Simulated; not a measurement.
# Pb2Bi2Cl2O4C, PBE: a self-consistent calculation at fixed positions

Program: an electronic-structure code (development build), plane waves with its own PAW datasets. The cell is a crystal's, with a point defect. It was generated, and needn't be a real material.

## Input

Lengths are in Å, energies in eV and positions fractional. Keys for the starting density, mixing and convergence are left out.

```yaml
crystal:
  lattice:
    - [-5.820921, 0.01514, 0.091133]
    - [0.015, -5.587092, -0.155593]
    - [2.809845, 0.165815, 6.25805]
  atoms:
    - { symbol: Pb, position: [0.367176, 0.744629, 0.772131] }
    - { symbol: Pb, position: [0.609813, 0.254855, 0.225781] }
    - { symbol: Bi, position: [0.083469, 0.750833, 0.194532] }
    - { symbol: Bi, position: [0.91536, 0.236746, 0.825869] }
    - { symbol: Cl, position: [0.752351, 0.738904, 0.512044] }
    - { symbol: Cl, position: [0.238951, 0.268477, 0.48824] }
    - { symbol: O, position: [0.732456, 0.003733, 0.012046] }
    - { symbol: O, position: [0.259773, 0.516029, 0.005604] }
    - { symbol: O, position: [0.233367, 0.008234, 0.998548] }
    - { symbol: O, position: [0.736893, 0.514754, 0.000954] }
    - { symbol: C, position: [0.573466, 0.468801, 0.565363] }
kpoints:
  mp_grid: { grid: [4, 3, 3], shift: [0.5, 0.0, 0.0] }
magnetization:
  spin_polarized: false
scf:
  occupations: { method: fermi_dirac, width: 0.0377 }
  lower_state_search: "off"
hamiltonian:
  pseudopotentials: { kind: paw }
  xc: pbe
basis:
  ecutwfc: 420
```

## Result

- Free energy: -53280.1853 eV per cell, -4843.6532 eV per atom (its zero depends on the PAW datasets)
- Energy extrapolated to zero smearing: -53280.1754 eV per cell
- Valence electrons: 100
- k-points at the start of the run: 18
- Spin: not polarised

Electrons near each atom are the smooth valence density's integral over a sphere (radii in Å: Pb 1.40, Bi 1.40, Cl 1.28, O 0.95, C 1.06). The spheres may overlap, only waves up to 11 Å⁻¹ are summed, and the values aren't ionic charges.

| Atom | Electrons |
|---|---|
| Pb 1 | 11.88 |
| Pb 2 | 11.89 |
| Bi 3 | 12.60 |
| Bi 4 | 12.65 |
| Cl 5 | 6.26 |
| Cl 6 | 6.22 |
| O 7 | 5.57 |
| O 8 | 5.57 |
| O 9 | 5.60 |
| O 10 | 5.56 |
| C 11 | 3.45 |

Long-wave Fourier components of the smooth valence density, as its integral over the cell times exp(-iG·r), in electrons:

| h k l | d, Å | Re | Im |
|---|---|---|---|
| 0 0 1 | 6.294 | 21.0 | 0.22 |
| 0 1 0 | 5.581 | -4.01 | 0.01 |
| 1 0 0 | 5.346 | 0.94 | 0.40 |
| 1 0 -1 | 5.220 | 4.03 | -0.07 |
| 0 1 -1 | 4.295 | 5.02 | 0.48 |
| 0 1 1 | 4.066 | 2.91 | -0.76 |
| 1 -1 0 | 3.914 | -9.31 | -1.82 |
| 1 1 -1 | 3.849 | -15.3 | -2.43 |
| 1 1 0 | 3.809 | 17.8 | 0.47 |
| 1 -1 -1 | 3.776 | 12.2 | 1.35 |
| 1 0 1 | 3.455 | 7.96 | -1.05 |
| 1 0 -2 | 3.354 | 0.04 | -1.21 |
| 0 0 2 | 3.147 | 1.30 | -1.57 |
| 1 -1 1 | 3.003 | -34.5 | 2.38 |

This state isn't known to be the ground state.
